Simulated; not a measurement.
# TaRh3, r2SCANh: a self-consistent calculation at fixed positions

Program: an electronic-structure code (development build), plane waves with its own PAW datasets. The cell is a known structure type with other elements put in, then strained and with its atoms displaced. It was generated, and needn't be a real material.

## Input

Lengths are in Å, energies in eV and positions fractional. Keys for the starting density, mixing and convergence are left out.

```yaml
crystal:
  lattice:
    - [3.671012, 0.022995, 0.019305]
    - [0.022995, 3.875613, -0.011244]
    - [0.019305, -0.011244, 3.7609]
  atoms:
    - { symbol: Ta, position: [0.000425, 0.012559, 0.999035] }
    - { symbol: Rh, position: [0.01174, 0.474292, 0.494603] }
    - { symbol: Rh, position: [0.502899, 0.993879, 0.520934] }
    - { symbol: Rh, position: [0.488684, 0.491796, 0.98288] }
kpoints:
  mp_grid: { grid: [3, 3, 3], shift: [0, 0, 0] }
magnetization:
  spin_polarized: false
scf:
  occupations: { method: fermi_dirac }
hamiltonian:
  pseudopotentials: { kind: paw }
  xc: r2scanh
basis:
  ecutwfc: 500
```

## Result

The hybrid ran on the mesh above. Its free energy and density were then corrected to a 5×5×5 mesh, by adding the change that an r2SCAN run showed between the two meshes.

- Free energy: -29188.5706 eV per cell, -7297.1426 eV per atom (its zero depends on the PAW datasets)
- Valence electrons: 64
- k-points at the start of the run: 14
- Spin: not polarised

Electrons near each atom are the smooth valence density's integral over a sphere (radii in Å: Ta 1.40, Rh 1.40). The spheres may overlap, only waves up to 11 Å⁻¹ are summed, and the values aren't ionic charges.

| Atom | Electrons |
|---|---|
| Ta 1 | 11.53 |
| Rh 2 | 16.82 |
| Rh 3 | 16.83 |
| Rh 4 | 16.83 |

Long-wave Fourier components of the smooth valence density, as its integral over the cell times exp(-iG·r), in electrons:

| h k l | d, Å | Re | Im |
|---|---|---|---|
| 0 1 0 | 3.875 | -4.26 | -2.92 |
| 0 0 1 | 3.761 | -4.34 | 2.63 |
| 1 0 0 | 3.671 | -4.37 | -1.59 |
| 0 1 -1 | 2.707 | -3.98 | -0.39 |
| 0 1 1 | 2.691 | -4.07 | 0.85 |
| 1 1 0 | 2.681 | -4.07 | -0.35 |
| 1 -1 0 | 2.649 | -3.74 | 3.41 |
| 1 0 1 | 2.641 | -3.95 | -2.73 |
| 1 0 -1 | 2.613 | -3.99 | 2.36 |
| 1 1 1 | 2.187 | 26.4 | 1.50 |
| 1 1 -1 | 2.180 | 26.5 | 1.31 |
| 1 -1 1 | 2.178 | 26.2 | -1.63 |
| 1 -1 -1 | 2.154 | 25.8 | -1.79 |
| 0 2 0 | 1.938 | 21.7 | 2.65 |

This state isn't known to be the ground state.
